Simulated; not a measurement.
# Pb4Lu, a composed functional: a self-consistent calculation at fixed positions

Program: an electronic-structure code (development build), plane waves with its own PAW datasets. The cell is a known structure type with other elements put in, then strained and with its atoms displaced. It was generated, and needn't be a real material.

## Input

Lengths are in Å, energies in eV and positions fractional. Keys for the starting density, mixing and convergence are left out.

```yaml
crystal:
  lattice:
    - [-0.002601, -0.003108, 4.740642]
    - [3.825206, -3.81397, 2.370727]
    - [3.828018, 3.81418, -2.3749]
  atoms:
    - { symbol: Pb, position: [0.334838, 0.787104, 0.571702] }
    - { symbol: Pb, position: [0.180772, 0.373382, 0.810013] }
    - { symbol: Pb, position: [0.537747, 0.207107, 0.412215] }
    - { symbol: Pb, position: [0.840199, 0.609597, 0.218228] }
    - { symbol: Lu, position: [0.992525, 0.962829, 0.014282] }
kpoints:
  mp_grid: { grid: [5, 4, 4], shift: [0.0, 0.5, 0.0] }
magnetization:
  spin_polarized: false
scf:
  occupations: { method: fermi_dirac }
  lower_state_search: "off"
hamiltonian:
  pseudopotentials: { kind: paw }
  xc: { exchange: r2scan, correlation: pbe }
basis:
  ecutwfc: 500
```

## Result

- Free energy: -62417.5229 eV per cell, -12483.5046 eV per atom (its zero depends on the PAW datasets)
- Energy extrapolated to zero smearing: -62417.4748 eV per cell
- Valence electrons: 81
- k-points at the start of the run: 40
- Spin: not polarised

Electrons near each atom are the smooth valence density's integral over a sphere (radii in Å: Pb 1.40, Lu 1.40). The spheres may overlap, only waves up to 11 Å⁻¹ are summed, and the values aren't ionic charges.

| Atom | Electrons |
|---|---|
| Pb 1 | 12.11 |
| Pb 2 | 12.03 |
| Pb 3 | 12.06 |
| Pb 4 | 12.13 |
| Lu 5 | 22.76 |

Long-wave Fourier components of the smooth valence density, as its integral over the cell times exp(-iG·r), in electrons:

| h k l | d, Å | Re | Im |
|---|---|---|---|
| 0 0 1 | 5.402 | 8.27 | -3.51 |
| 0 1 0 | 5.402 | 10.1 | 4.26 |
| 1 0 -1 | 4.032 | 13.6 | 5.16 |
| 1 1 -1 | 4.028 | 5.18 | 1.86 |
| 1 1 0 | 4.028 | 7.36 | 8.59 |
| 1 0 0 | 4.024 | 14.7 | -5.70 |
| 0 1 1 | 3.827 | 14.5 | 1.62 |
| 0 1 -1 | 3.812 | 7.09 | 3.77 |
| 1 0 -2 | 2.776 | 4.71 | 2.63 |
| 1 -1 -1 | 2.774 | 42.8 | 2.39 |
| 1 2 0 | 2.773 | 39.1 | 14.3 |
| 1 1 -2 | 2.772 | 40.4 | 13.6 |
| 1 1 1 | 2.772 | 9.48 | 4.64 |
| 1 2 -1 | 2.770 | 11.9 | 6.20 |

This state isn't known to be the ground state.
